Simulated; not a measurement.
# O4In2Ag2, PBE: a self-consistent calculation at fixed positions

Program: an electronic-structure code (development build), plane waves with its own PAW datasets. The cell is strained, with displaced atoms. It was generated, and needn't be a real material.

## Input

Lengths are in Å, energies in eV and positions fractional. Keys for the starting density, mixing and convergence are left out.

```yaml
crystal:
  lattice:
    - [1.709493, 2.960775, -0.000527]
    - [-1.709771, 2.960935, -0.000207]
    - [-0.001211, -0.001606, 12.944367]
  atoms:
    - { symbol: O, position: [0.266782, 0.363105, 0.096785] }
    - { symbol: O, position: [0.698975, 0.638651, 0.588218] }
    - { symbol: O, position: [0.326703, 0.367874, 0.411913] }
    - { symbol: O, position: [0.706086, 0.661024, 0.91557] }
    - { symbol: In, position: [0.965389, 0.020892, 0.000325] }
    - { symbol: In, position: [0.026885, 0.007388, 0.487065] }
    - { symbol: Ag, position: [0.36958, 0.326924, 0.254598] }
    - { symbol: Ag, position: [0.645404, 0.685654, 0.759965] }
kpoints:
  mp_grid: { grid: [6, 6, 2], shift: [0.0, 0.0, 0.0] }
magnetization:
  spin_polarized: false
scf:
  occupations: { method: fermi_dirac }
  lower_state_search: "off"
hamiltonian:
  pseudopotentials: { kind: paw }
  xc: pbe
basis:
  ecutwfc: 420
```

## Result

- Free energy: -28644.0220 eV per cell, -3580.5027 eV per atom (its zero depends on the PAW datasets)
- Energy extrapolated to zero smearing: -28644.0139 eV per cell
- Valence electrons: 88
- k-points at the start of the run: 40
- Spin: not polarised

Electrons near each atom are the smooth valence density's integral over a sphere (radii in Å: O 0.95, In 1.40, Ag 1.40). The spheres may overlap, only waves up to 11 Å⁻¹ are summed, and the values aren't ionic charges.

| Atom | Electrons |
|---|---|
| O 1 | 5.58 |
| O 2 | 5.52 |
| O 3 | 5.67 |
| O 4 | 5.64 |
| In 5 | 11.38 |
| In 6 | 11.41 |
| Ag 7 | 18.11 |
| Ag 8 | 18.01 |

Long-wave Fourier components of the smooth valence density, as the integral over the cell of the density times exp(-iG·r), in electrons:

| h k l | d, Å | Re | Im |
|---|---|---|---|
| 0 0 1 | 12.944 | 0.54 | -1.44 |
| 0 0 2 | 6.472 | -2.18 | 4.41 |
| 0 0 3 | 4.315 | -1.74 | -1.92 |
| 0 0 4 | 3.236 | 30.1 | -1.49 |
| 0 1 0 | 2.961 | -7.08 | -0.38 |
| 1 0 0 | 2.961 | -6.70 | 1.24 |
| 1 1 0 | 2.961 | -5.45 | 0.28 |
| 0 1 1 | 2.887 | -28.9 | 1.61 |
| 0 1 -1 | 2.887 | 29.7 | 0.02 |
| 1 0 -1 | 2.887 | 28.7 | 3.20 |
| 1 1 -1 | 2.886 | -31.5 | 3.32 |
| 1 0 1 | 2.886 | -26.3 | 3.79 |
| 1 1 1 | 2.886 | 27.7 | -2.08 |
| 1 0 -2 | 2.693 | 27.0 | 1.72 |

This state isn't known to be the ground state.
